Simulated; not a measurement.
# OC6BH11, a composed functional: a self-consistent calculation at fixed positions

Program: an electronic-structure code (development build), plane waves with its own PAW datasets. The system is an isolated atom, molecule or cluster in a periodic box.

## Input

Lengths are in Å, energies in eV and positions fractional. Keys for the starting density, mixing and convergence are left out.

```yaml
crystal:
  lattice:
    - [11.205095, 0.0, 0.0]
    - [0.0, 11.81698, 0.0]
    - [0.0, 0.0, 13.074735]
  atoms:
    - { symbol: O, position: [0.566588447, 0.490587851, 0.681939775] }
    - { symbol: C, position: [0.604322995, 0.510917066, 0.577084834] }
    - { symbol: C, position: [0.631823279, 0.392449596, 0.520711159] }
    - { symbol: C, position: [0.624414173, 0.392131531, 0.425412926] }
    - { symbol: C, position: [0.569624035, 0.476321015, 0.357379727] }
    - { symbol: C, position: [0.458990265, 0.539449453, 0.404671802] }
    - { symbol: B, position: [0.493024724, 0.563322733, 0.531188004] }
    - { symbol: C, position: [0.386724361, 0.628231947, 0.591684328] }
    - { symbol: H, position: [0.64780047, 0.473321481, 0.7157756] }
    - { symbol: H, position: [0.667119404, 0.56046037, 0.575797928] }
    - { symbol: H, position: [0.668350981, 0.323277137, 0.570083542] }
    - { symbol: H, position: [0.643728812, 0.31447618, 0.393006233] }
    - { symbol: H, position: [0.550187462, 0.449449943, 0.2842244] }
    - { symbol: H, position: [0.640987461, 0.544351136, 0.357715859] }
    - { symbol: H, position: [0.432839894, 0.600561541, 0.369919178] }
    - { symbol: H, position: [0.389346881, 0.464707979, 0.410895564] }
    - { symbol: H, position: [0.331649019, 0.670896566, 0.550991904] }
    - { symbol: H, position: [0.432370066, 0.68552382, 0.642489452] }
    - { symbol: H, position: [0.332057133, 0.557674309, 0.640483302] }
kpoints:
  mp_grid: { grid: [1, 1, 1], shift: [0.0, 0.0, 0.0] }
magnetization:
  spin_polarized: false
scf:
  occupations: { method: gaussian, width: 0.1008 }
  lower_state_search: "off"
hamiltonian:
  pseudopotentials: { kind: paw }
  xc: { exchange: r2scan, correlation: pbe }
basis:
  ecutwfc: 500
```

## Result

- Free energy: -2408.7786 eV per cell, -126.7778 eV per atom (its zero depends on the PAW datasets)
- Energy extrapolated to zero smearing: -2408.7786 eV per cell
- Valence electrons: 44
- k-points at the start of the run: 1
- Spin: not polarised

Electrons near each atom are the smooth valence density's integral over a sphere (radii in Å: O 0.95, C 1.06, B 1.15, H 0.66). The spheres may overlap, only waves up to 11 Å⁻¹ are summed, and the values aren't ionic charges.

| Atom | Electrons |
|---|---|
| O 1 | 5.91 |
| C 2 | 4.90 |
| C 3 | 4.70 |
| C 4 | 4.97 |
| C 5 | 4.72 |
| C 6 | 4.60 |
| B 7 | 3.42 |
| C 8 | 4.61 |
| H 9 | 0.92 |
| H 10 | 1.15 |
| H 11 | 0.84 |
| H 12 | 0.96 |
| H 13 | 0.97 |
| H 14 | 0.84 |
| H 15 | 1.16 |
| H 16 | 0.78 |
| H 17 | 1.07 |
| H 18 | 0.89 |
| H 19 | 0.73 |

Long-wave Fourier components of the smooth valence density, as its integral over the cell times exp(-iG·r), in electrons:

| h k l | d, Å | Re | Im |
|---|---|---|---|
| 0 0 1 | 13.075 | -32.1 | 3.50 |
| 0 1 0 | 11.817 | -36.7 | 0.18 |
| 1 0 0 | 11.205 | -33.9 | 9.29 |
| 0 1 1 | 8.767 | 22.8 | -2.76 |
| 0 1 -1 | 8.767 | 29.6 | 2.74 |
| 1 0 1 | 8.508 | 24.6 | -8.70 |
| 1 0 -1 | 8.508 | 24.0 | -4.20 |
| 1 1 0 | 8.131 | 37.0 | -9.26 |
| 1 -1 0 | 8.131 | 20.6 | -7.60 |
| 1 1 1 | 6.905 | -23.9 | 8.78 |
| 1 1 -1 | 6.905 | -30.1 | 3.84 |
| 1 -1 1 | 6.905 | -15.0 | 5.97 |
| 1 -1 -1 | 6.905 | -11.8 | 3.97 |
| 0 0 2 | 6.537 | 8.33 | -2.85 |

This state isn't known to be the ground state.
